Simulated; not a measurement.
# Li2Mn4O8, r2SCAN: a self-consistent calculation at fixed positions

Program: an electronic-structure code (development build), plane waves with its own PAW datasets. The cell is a slab in vacuum. It was generated, and needn't be a real material.

## Input

Lengths are in Å, energies in eV and positions fractional. Keys for the starting density, mixing and convergence are left out.

```yaml
crystal:
  lattice:
    - [5.70035, 0.0, 0.0]
    - [0.231105, -5.898965, 0.0]
    - [0.0, 0.0, 20.42301219]
  atoms:
    - { symbol: Li, position: [0.822132, 0.438806, 0.52216571] }
    - { symbol: Li, position: [0.806922, 0.917419, 0.41619718] }
    - { symbol: Mn, position: [0.286236, 0.665164, 0.46829614] }
    - { symbol: Mn, position: [0.550649, 0.923756, 0.58343993] }
    - { symbol: Mn, position: [0.341937, 0.17251, 0.47273462] }
    - { symbol: Mn, position: [0.059811, 0.93003, 0.58380282] }
    - { symbol: O, position: [0.81301, 0.667518, 0.56552488] }
    - { symbol: O, position: [0.133161, 0.918015, 0.47222497] }
    - { symbol: O, position: [0.819486, 0.139625, 0.56688793] }
    - { symbol: O, position: [0.532254, 0.933995, 0.46030288] }
    - { symbol: O, position: [0.586551, 0.432627, 0.46825546] }
    - { symbol: O, position: [0.322573, 0.173293, 0.55931419] }
    - { symbol: O, position: [0.03654, 0.425449, 0.47219068] }
    - { symbol: O, position: [0.349442, 0.729294, 0.57119561] }
kpoints:
  mp_grid: { grid: [3, 3, 1], shift: [0.5, 0.0, 0.0] }
magnetization:
  spin_polarized: false
scf:
  occupations: { method: fermi_dirac, width: 0.0651 }
  lower_state_search: "off"
hamiltonian:
  pseudopotentials: { kind: paw }
  xc: r2scan
efield:
  axis: 3
  dipole_correction: true
basis:
  ecutwfc: 500
```

## Result

- Free energy: -20562.7339 eV per cell, -1468.7667 eV per atom (its zero depends on the PAW datasets)
- Energy extrapolated to zero smearing: -20562.6009 eV per cell
- Valence electrons: 114
- k-points at the start of the run: 5
- Spin: not polarised

Electrons near each atom are the smooth valence density's integral over a sphere (radii in Å: Li 1.40, Mn 1.40, O 0.95). The spheres may overlap, only waves up to 11 Å⁻¹ are summed, and the values aren't ionic charges.

| Atom | Electrons |
|---|---|
| Li 1 | 6.11 |
| Li 2 | 2.93 |
| Mn 3 | 15.01 |
| Mn 4 | 15.19 |
| Mn 5 | 15.48 |
| Mn 6 | 14.58 |
| O 7 | 5.53 |
| O 8 | 5.74 |
| O 9 | 5.58 |
| O 10 | 5.69 |
| O 11 | 5.51 |
| O 12 | 5.64 |
| O 13 | 5.54 |
| O 14 | 5.71 |

Long-wave Fourier components of the smooth valence density, as the integral over the cell of the density times exp(-iG·r), in electrons:

| h k l | d, Å | Re | Im |
|---|---|---|---|
| 0 0 1 | 20.423 | -106 | 13.3 |
| 0 0 2 | 10.211 | 83.0 | -21.1 |
| 0 0 3 | 6.808 | -52.0 | 20.2 |
| 0 1 0 | 5.899 | 25.0 | 12.9 |
| 1 0 0 | 5.696 | -10.7 | -20.6 |
| 0 1 1 | 5.667 | -26.8 | 0.65 |
| 0 1 -1 | 5.667 | -15.8 | -22.2 |
| 1 0 1 | 5.487 | 6.64 | 22.0 |
| 1 0 -1 | 5.487 | 14.1 | 18.6 |
| 0 1 2 | 5.108 | 20.6 | -14.2 |
| 0 1 -2 | 5.108 | 2.26 | 24.6 |
| 0 0 4 | 5.106 | 20.4 | -10.1 |
| 1 0 2 | 4.974 | -1.87 | -22.9 |
| 1 0 -2 | 4.974 | -16.6 | -16.1 |

This state isn't known to be the ground state. Spin polarisation was switched off, and a magnetic state may lie much lower.
